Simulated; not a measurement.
# Ta2C, Hartree-Fock: a self-consistent calculation at fixed positions

Program: an electronic-structure code (development build), plane waves with its own PAW datasets. The cell is strained, with displaced atoms. It was generated, and needn't be a real material.

## Input

Lengths are in Å, energies in eV and positions fractional. Keys for the starting density, mixing and convergence are left out.

```yaml
crystal:
  lattice:
    - [3.077707, -0.002578, -0.002245]
    - [-1.541087, 2.655492, 0.008272]
    - [-0.003575, 0.013148, 4.899811]
  atoms:
    - { symbol: Ta, position: [0.39199, 0.673228, 0.220655] }
    - { symbol: Ta, position: [0.661532, 0.345889, 0.741971] }
    - { symbol: C, position: [0.982972, 0.974925, 0.98902] }
kpoints:
  mp_grid: { grid: [4, 4, 2], shift: [0, 0, 0] }
magnetization:
  spin_polarized: false
scf:
  occupations: { method: fermi_dirac }
hamiltonian:
  pseudopotentials: { kind: paw }
  xc: hf
basis:
  ecutwfc: 420
```

## Result

The hybrid ran on the mesh above. Its free energy and density were then corrected to a 7×7×4 mesh, by adding the change that a PBE run showed between the two meshes.

- Free energy: -19857.0426 eV per cell, -6619.0142 eV per atom (its zero depends on the PAW datasets)
- Valence electrons: 30
- k-points at the start of the run: 20
- Spin: not polarised

Electrons near each atom are the smooth valence density's integral over a sphere (radii in Å: Ta 1.40, C 1.06). The spheres may overlap, only waves up to 11 Å⁻¹ are summed, and the values aren't ionic charges.

| Atom | Electrons |
|---|---|
| Ta 1 | 11.58 |
| Ta 2 | 11.45 |
| C 3 | 4.48 |

Long-wave Fourier components of the smooth valence density, as its integral over the cell times exp(-iG·r), in electrons:

| h k l | d, Å | Re | Im |
|---|---|---|---|
| 0 0 1 | 4.900 | 4.51 | 0.37 |
| 1 -1 0 | 2.664 | -1.16 | 0.26 |
| 1 0 0 | 2.661 | -5.16 | 1.47 |
| 0 1 0 | 2.654 | -3.61 | 0.70 |
| 0 0 2 | 2.450 | -7.43 | -1.98 |
| 1 -1 -1 | 2.345 | -6.79 | 1.76 |
| 1 0 1 | 2.340 | -5.37 | 0.71 |
| 0 1 1 | 2.339 | 9.05 | 0.85 |
| 1 -1 1 | 2.337 | 10.1 | 0.12 |
| 1 0 -1 | 2.337 | 7.73 | -1.66 |
| 0 1 -1 | 2.329 | -6.06 | 1.58 |
| 1 -1 -2 | 1.807 | 1.70 | -0.43 |
| 0 1 2 | 1.805 | 4.37 | 0.85 |
| 1 0 2 | 1.804 | 3.80 | 0.46 |

This state isn't known to be the ground state.
